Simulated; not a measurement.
# AlBa, a composed functional: a self-consistent calculation at fixed positions

Program: an electronic-structure code (development build), plane waves with its own PAW datasets. The cell is a known structure type with other elements put in, at an estimated volume. It was generated, and needn't be a real material.

## Input

Lengths are in Å, energies in eV and positions fractional. Keys for the starting density, mixing and convergence are left out.

```yaml
crystal:
  lattice:
    - [0.0, 3.272231, 3.272231]
    - [3.272231, 0.0, 3.272231]
    - [3.272231, 3.272231, 0.0]
  atoms:
    - { symbol: Al, position: [0.0, 0.0, 0.0] }
    - { symbol: Ba, position: [0.25, 0.25, 0.25] }
kpoints:
  mp_grid: { grid: [5, 5, 5], shift: [0.0, 0.0, 0.0] }
magnetization:
  spin_polarized: false
scf:
  occupations: { method: fermi_dirac, width: 0.026 }
  lower_state_search: "off"
hamiltonian:
  pseudopotentials: { kind: paw }
  xc:
    exchange: { pbe: { weight: 1.0, kappa: 0.504, mu: 0.177 } }
    correlation: { pbe: { weight: 1.0, beta: 0.0842 } }
basis:
  ecutwfc: 420
```

## Result

- Free energy: -6417.7997 eV per cell, -3208.8998 eV per atom (its zero depends on the PAW datasets)
- Energy extrapolated to zero smearing: -6417.7926 eV per cell
- Valence electrons: 13
- k-points at the start of the run: 10
- Spin: not polarised

Electrons near each atom are the smooth valence density's integral over a sphere (radii in Å: Al 1.40, Ba 1.40). The spheres may overlap, only waves up to 11 Å⁻¹ are summed, and the values aren't ionic charges.

| Atom | Electrons |
|---|---|
| Al 1 | 2.07 |
| Ba 2 | 7.54 |

Long-wave Fourier components of the smooth valence density, as its integral over the cell times exp(-iG·r), in electrons:

| h k l | d, Å | Re | Im |
|---|---|---|---|
| 0 1 0 | 3.778 | 1.04 | -4.76 |
| 1 0 0 | 3.778 | 1.04 | -4.76 |
| 1 1 1 | 3.778 | 1.04 | 4.76 |
| 0 0 1 | 3.778 | 1.04 | -4.76 |
| 0 1 1 | 3.272 | -3.31 | 0.00 |
| 1 0 1 | 3.272 | -3.31 | 0.00 |
| 1 1 0 | 3.272 | -3.31 | 0.00 |
| 1 1 2 | 2.314 | 1.84 | 0.00 |
| 1 2 1 | 2.314 | 1.84 | 0.00 |
| 1 -1 0 | 2.314 | 1.84 | 0.00 |
| 2 1 1 | 2.314 | 1.84 | 0.00 |
| 0 1 -1 | 2.314 | 1.84 | 0.00 |
| 1 0 -1 | 2.314 | 1.84 | 0.00 |
| 0 1 2 | 1.973 | -0.12 | 0.87 |

This state isn't known to be the ground state.
